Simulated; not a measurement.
# Ti2O4, a composed functional: a self-consistent calculation at fixed positions

Program: an electronic-structure code (development build), plane waves with its own PAW datasets. The cell is strained, with displaced atoms. It was generated, and needn't be a real material.

## Input

Lengths are in Å, energies in eV and positions fractional. Keys for the starting density, mixing and convergence are left out.

```yaml
crystal:
  lattice:
    - [-1.9550729, 1.85253311, 4.86642989]
    - [1.86463022, -1.91312228, 4.85456383]
    - [1.92317131, 1.88122069, -4.89051265]
  atoms:
    - { symbol: Ti, position: [0.00571917, 0.00101829, 0.00417467] }
    - { symbol: Ti, position: [0.75859101, 0.2449013, 0.50670232] }
    - { symbol: O, position: [0.17493298, 0.18306326, 0.00133585] }
    - { symbol: O, position: [0.93686398, 0.43140151, 0.51462344] }
    - { symbol: O, position: [0.56477782, 0.07127918, 0.49052172] }
    - { symbol: O, position: [0.81605231, 0.82356222, 0.99457857] }
kpoints:
  mp_grid: { grid: [3, 3, 4], shift: [0, 0, 0] }
magnetization:
  spin_polarized: false
scf:
  occupations: { method: fermi_dirac, width: 0.0762 }
hamiltonian:
  pseudopotentials: { kind: paw }
  xc:
    exchange: pbe
    correlation: pbe
    exx: { coeff: 0.41, omega: 0.18 }
basis:
  ecutwfc: 420
```

## Result

The hybrid ran on the mesh above. Its free energy and density were then corrected to a 5×5×7 mesh, by adding the change that a PBE run showed between the two meshes.

- Free energy: -7271.9860 eV per cell, -1211.9977 eV per atom (its zero depends on the PAW datasets)
- Valence electrons: 48
- k-points at the start of the run: 19
- Spin: not polarised

Electrons near each atom are the smooth valence density's integral over a sphere (radii in Å: Ti 1.40, O 0.95). The spheres may overlap, only waves up to 11 Å⁻¹ are summed, and the values aren't ionic charges.

| Atom | Electrons |
|---|---|
| Ti 1 | 12.64 |
| Ti 2 | 12.70 |
| O 3 | 5.97 |
| O 4 | 5.94 |
| O 5 | 5.98 |
| O 6 | 5.93 |

Long-wave Fourier components of the smooth valence density, as its integral over the cell times exp(-iG·r), in electrons:

| h k l | d, Å | Re | Im |
|---|---|---|---|
| 1 1 -1 | 4.859 | -0.10 | -0.26 |
| 1 0 -1 | 3.551 | 12.4 | -12.5 |
| 0 1 0 | 3.506 | 12.3 | -12.2 |
| 0 1 -1 | 3.500 | 11.7 | 12.7 |
| 1 0 0 | 3.470 | 12.5 | 11.5 |
| 1 -1 0 | 2.682 | 0.01 | 0.75 |
| 0 0 1 | 2.636 | 0.03 | 0.35 |
| 2 1 -2 | 2.485 | -1.78 | -2.11 |
| 1 2 -2 | 2.463 | -1.32 | 2.25 |
| 1 2 -1 | 2.439 | -2.11 | -1.71 |
| 2 1 -1 | 2.431 | -1.94 | 1.21 |
| 2 2 -2 | 2.430 | 7.74 | 0.06 |
| 2 0 -1 | 2.352 | 2.03 | -0.88 |
| 0 2 -1 | 2.344 | 2.42 | 0.95 |

This state isn't known to be the ground state.
